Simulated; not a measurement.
# H16Se8W, r2SCAN: a self-consistent calculation at fixed positions

Program: an electronic-structure code (development build), plane waves with its own PAW datasets. The cell is a crystal's, with a point defect. It was generated, and needn't be a real material. It carries a charge of -1 e.

## Input

Lengths are in Å, energies in eV and positions fractional. Keys for the starting density, mixing and convergence are left out.

```yaml
crystal:
  lattice:
    - [-0.121193, 6.275292, 6.218509]
    - [6.004106, 0.083779, 6.013536]
    - [6.177144, 6.243358, -0.089259]
  atoms:
    - { symbol: H, position: [0.13124, 0.118374, 0.124525] }
    - { symbol: H, position: [0.123225, 0.129571, 0.617325] }
    - { symbol: H, position: [0.119954, 0.62605, 0.120743] }
    - { symbol: H, position: [0.117931, 0.623388, 0.622808] }
    - { symbol: H, position: [0.635477, 0.125297, 0.118837] }
    - { symbol: H, position: [0.624027, 0.134245, 0.626474] }
    - { symbol: H, position: [0.632519, 0.616953, 0.122996] }
    - { symbol: H, position: [0.628927, 0.62386, 0.618834] }
    - { symbol: H, position: [0.371677, 0.372677, 0.377986] }
    - { symbol: H, position: [0.375323, 0.383037, 0.870231] }
    - { symbol: H, position: [0.370086, 0.872999, 0.381598] }
    - { symbol: H, position: [0.376913, 0.866816, 0.879299] }
    - { symbol: H, position: [0.878042, 0.3712, 0.374494] }
    - { symbol: H, position: [0.873972, 0.366753, 0.878616] }
    - { symbol: H, position: [0.875499, 0.875928, 0.370619] }
    - { symbol: H, position: [0.874416, 0.873557, 0.879406] }
    - { symbol: Se, position: [0.00273, 0.007716, 0.996405] }
    - { symbol: Se, position: [0.006479, 0.996438, 0.507549] }
    - { symbol: Se, position: [0.00422, 0.496911, 0.001749] }
    - { symbol: Se, position: [0.006736, 0.498436, 0.495279] }
    - { symbol: Se, position: [0.50051, 0.997405, 0.999957] }
    - { symbol: Se, position: [0.500947, 0.001055, 0.501305] }
    - { symbol: Se, position: [0.509811, 0.504859, 0.991011] }
    - { symbol: Se, position: [0.493309, 0.500139, 0.498264] }
    - { symbol: W, position: [0.196524, 0.230061, 0.222401] }
kpoints:
  mp_grid: { grid: [3, 3, 3], shift: [0.5, 0.5, 0.0] }
magnetization:
  spin_polarized: false
scf:
  occupations: { method: fermi_dirac }
  lower_state_search: "off"
hamiltonian:
  pseudopotentials: { kind: paw }
  xc: r2scan
total_charge: -1
basis:
  ecutwfc: 500
```

## Result

- Free energy: -54439.1889 eV per cell, -2177.5676 eV per atom (its zero depends on the PAW datasets)
- Energy extrapolated to zero smearing: -54439.0248 eV per cell
- Valence electrons: 159
- k-points at the start of the run: 14
- Spin: not polarised

Electrons near each atom are the smooth valence density's integral over a sphere (radii in Å: H 0.66, Se 1.40, W 1.40). The spheres may overlap, only waves up to 11 Å⁻¹ are summed, and the values aren't ionic charges.

| Atom | Electrons |
|---|---|
| H 1 | 0.55 |
| H 2 | 0.42 |
| H 3 | 0.42 |
| H 4 | 0.42 |
| H 5 | 0.41 |
| H 6 | 0.41 |
| H 7 | 0.42 |
| H 8 | 0.40 |
| H 9 | 0.41 |
| H 10 | 0.42 |
| H 11 | 0.43 |
| H 12 | 0.41 |
| H 13 | 0.45 |
| H 14 | 0.41 |
| H 15 | 0.41 |
| H 16 | 0.43 |
| Se 17 | 14.54 |
| Se 18 | 14.65 |
| Se 19 | 14.68 |
| Se 20 | 14.55 |
| Se 21 | 14.60 |
| Se 22 | 14.54 |
| Se 23 | 14.54 |
| Se 24 | 14.53 |
| W 25 | 11.85 |

Long-wave Fourier components of the smooth valence density, as the integral over the cell of the density times exp(-iG·r), in electrons:

| h k l | d, Å | Re | Im |
|---|---|---|---|
| 1 0 0 | 7.269 | 4.16 | -12.8 |
| 0 0 1 | 7.220 | 2.11 | -10.8 |
| 1 1 1 | 7.079 | -7.10 | 8.56 |
| 0 1 0 | 6.952 | 1.43 | -12.2 |
| 1 0 1 | 6.216 | -9.97 | -4.07 |
| 1 1 0 | 6.154 | -10.2 | -6.59 |
| 0 1 1 | 6.146 | -10.8 | -2.81 |
| 1 0 -1 | 4.457 | 9.91 | 4.11 |
| 2 1 1 | 4.416 | 5.44 | 12.0 |
| 1 1 2 | 4.390 | 6.54 | 6.81 |
| 1 -1 0 | 4.351 | 9.56 | 3.35 |
| 0 1 -1 | 4.333 | 9.84 | -1.60 |
| 1 2 1 | 4.248 | 6.83 | 6.93 |
| 2 1 0 | 3.781 | -6.52 | 6.59 |

This state isn't known to be the ground state.
